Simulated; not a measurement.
# V2Mn2, LDA with spin-orbit coupling: a self-consistent calculation at fixed positions

Program: an electronic-structure code (development build), plane waves with its own PAW datasets. The cell is a known structure type with other elements put in, at an estimated volume. It was generated, and needn't be a real material.

## Input

Lengths are in Å, energies in eV and positions fractional. Keys for the starting density, mixing and convergence are left out.

```yaml
crystal:
  lattice:
    - [2.97912, 0.0, 0.0]
    - [0.0, 5.95824, 0.0]
    - [0.0, 0.0, 3.163291]
  atoms:
    - { symbol: V, position: [0.5, 0.25, 0.5] }
    - { symbol: Mn, position: [0.0, 0.0, 0.0], spin: 4.05, spin_axis: [0.0, 0.0, 1.0] }
    - { symbol: V, position: [0.5, 0.75, 0.5] }
    - { symbol: Mn, position: [0.0, 0.5, 0.0], spin: 4.05, spin_axis: [1.0, 0.0, 0.0] }
kpoints:
  mp_grid: { grid: [6, 3, 6], shift: [0.5, 0.5, 0.0] }
magnetization:
  noncollinear: true
  spin_orbit: true
scf:
  occupations: { method: cold, width: 0.033 }
hamiltonian:
  pseudopotentials: { kind: paw_fr }
  xc: lda
basis:
  ecutwfc: 420
```

## Result

The moments were held by a constraint that the input above leaves out: spin_locking {"lock_directions": true}.

- Free energy: -13403.3353 eV per cell, -3350.8338 eV per atom (its zero depends on the PAW datasets)
- Energy extrapolated to zero smearing: -13403.3357 eV per cell
- Valence electrons: 56
- k-points at the start of the run: 36
- Spin: spinor wavefunctions, with every site's spin moment under 0.01 μB

Electrons near each atom are the smooth valence density's integral over a sphere (radii in Å: V 1.40, Mn 1.40). The spheres may overlap, only waves up to 11 Å⁻¹ are summed, and the values aren't ionic charges.

| Atom | Electrons |
|---|---|
| V 1 | 12.23 |
| Mn 2 | 14.65 |
| V 3 | 12.23 |
| Mn 4 | 14.65 |

Long-wave Fourier components of the smooth valence density, as the integral over the cell of the density times exp(-iG·r), in electrons:

| h k l | d, Å | Re | Im |
|---|---|---|---|
| 0 0 1 | 3.163 | 4.30 | 0.00 |
| 0 2 0 | 2.979 | 4.18 | 0.00 |
| 1 0 0 | 2.979 | 4.18 | 0.00 |
| 0 2 1 | 2.169 | 28.4 | 0.00 |
| 0 2 -1 | 2.169 | 28.4 | 0.00 |
| 1 0 1 | 2.169 | 28.4 | 0.00 |
| 1 0 -1 | 2.169 | 28.4 | 0.00 |
| 1 2 0 | 2.107 | 27.6 | 0.00 |
| 1 -2 0 | 2.107 | 27.6 | 0.00 |
| 1 2 1 | 1.753 | 3.24 | 0.00 |
| 1 2 -1 | 1.753 | 3.24 | 0.00 |
| 1 -2 1 | 1.753 | 3.24 | 0.00 |
| 1 -2 -1 | 1.753 | 3.24 | 0.00 |
| 0 0 2 | 1.582 | 19.2 | 0.00 |
